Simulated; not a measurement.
# Si2As2Ta2, PBE: a self-consistent calculation at fixed positions

Program: an electronic-structure code (development build), plane waves with its own PAW datasets. The cell matches entry 9008349 of the Crystallography Open Database, at 1.032 times its volume per atom.

## Input

Lengths are in Å, energies in eV and positions fractional. Keys for the starting density, mixing and convergence are left out.

```yaml
crystal:
  lattice:
    - [3.536476, 0.0, 0.0]
    - [0.0, 3.536476, 0.0]
    - [0.0, 0.0, 7.941152]
  atoms:
    - { symbol: Si, position: [0.0, 0.0, 0.0] }
    - { symbol: Si, position: [0.5, 0.5, 0.0] }
    - { symbol: As, position: [0.5, 0.0, 0.609] }
    - { symbol: As, position: [0.0, 0.5, 0.391] }
    - { symbol: Ta, position: [0.5, 0.0, 0.256] }
    - { symbol: Ta, position: [0.0, 0.5, 0.744] }
kpoints:
  mp_grid: { grid: [5, 5, 3], shift: [0.0, 0.0, 0.5] }
magnetization:
  spin_polarized: false
scf:
  occupations: { method: fermi_dirac }
  lower_state_search: "off"
hamiltonian:
  pseudopotentials: { kind: paw }
  xc: pbe
basis:
  ecutwfc: 420
```

## Result

- Free energy: -30851.4569 eV per cell, -5141.9095 eV per atom (its zero depends on the PAW datasets)
- Energy extrapolated to zero smearing: -30851.4252 eV per cell
- Valence electrons: 64
- k-points at the start of the run: 12
- Spin: not polarised

Electrons near each atom are the smooth valence density's integral over a sphere (radii in Å: Si 1.40, As 1.40, Ta 1.40). The spheres may overlap, only waves up to 11 Å⁻¹ are summed, and the values aren't ionic charges.

| Atom | Electrons |
|---|---|
| Si 1 | 3.74 |
| Si 2 | 3.74 |
| As 3 | 14.25 |
| As 4 | 14.25 |
| Ta 5 | 11.26 |
| Ta 6 | 11.26 |

Long-wave Fourier components of the smooth valence density, as its integral over the cell times exp(-iG·r), in electrons:

| h k l | d, Å | Re | Im |
|---|---|---|---|
| 0 0 1 | 7.941 | -15.9 | 0.00 |
| 0 0 2 | 3.971 | -8.54 | 0.00 |
| 0 1 1 | 3.231 | 0.00 | -0.92 |
| 0 1 -1 | 3.231 | 0.00 | 0.92 |
| 1 0 1 | 3.231 | 0.00 | 0.92 |
| 1 0 -1 | 3.231 | 0.00 | -0.92 |
| 0 0 3 | 2.647 | 11.1 | 0.00 |
| 0 1 2 | 2.641 | 0.00 | -17.2 |
| 0 1 -2 | 2.641 | 0.00 | 17.2 |
| 1 0 2 | 2.641 | 0.00 | 17.2 |
| 1 0 -2 | 2.641 | 0.00 | -17.2 |
| 1 1 0 | 2.501 | -26.7 | 0.00 |
| 1 -1 0 | 2.501 | -26.7 | 0.00 |
| 1 1 1 | 2.385 | 14.3 | 0.00 |

This state isn't known to be the ground state.
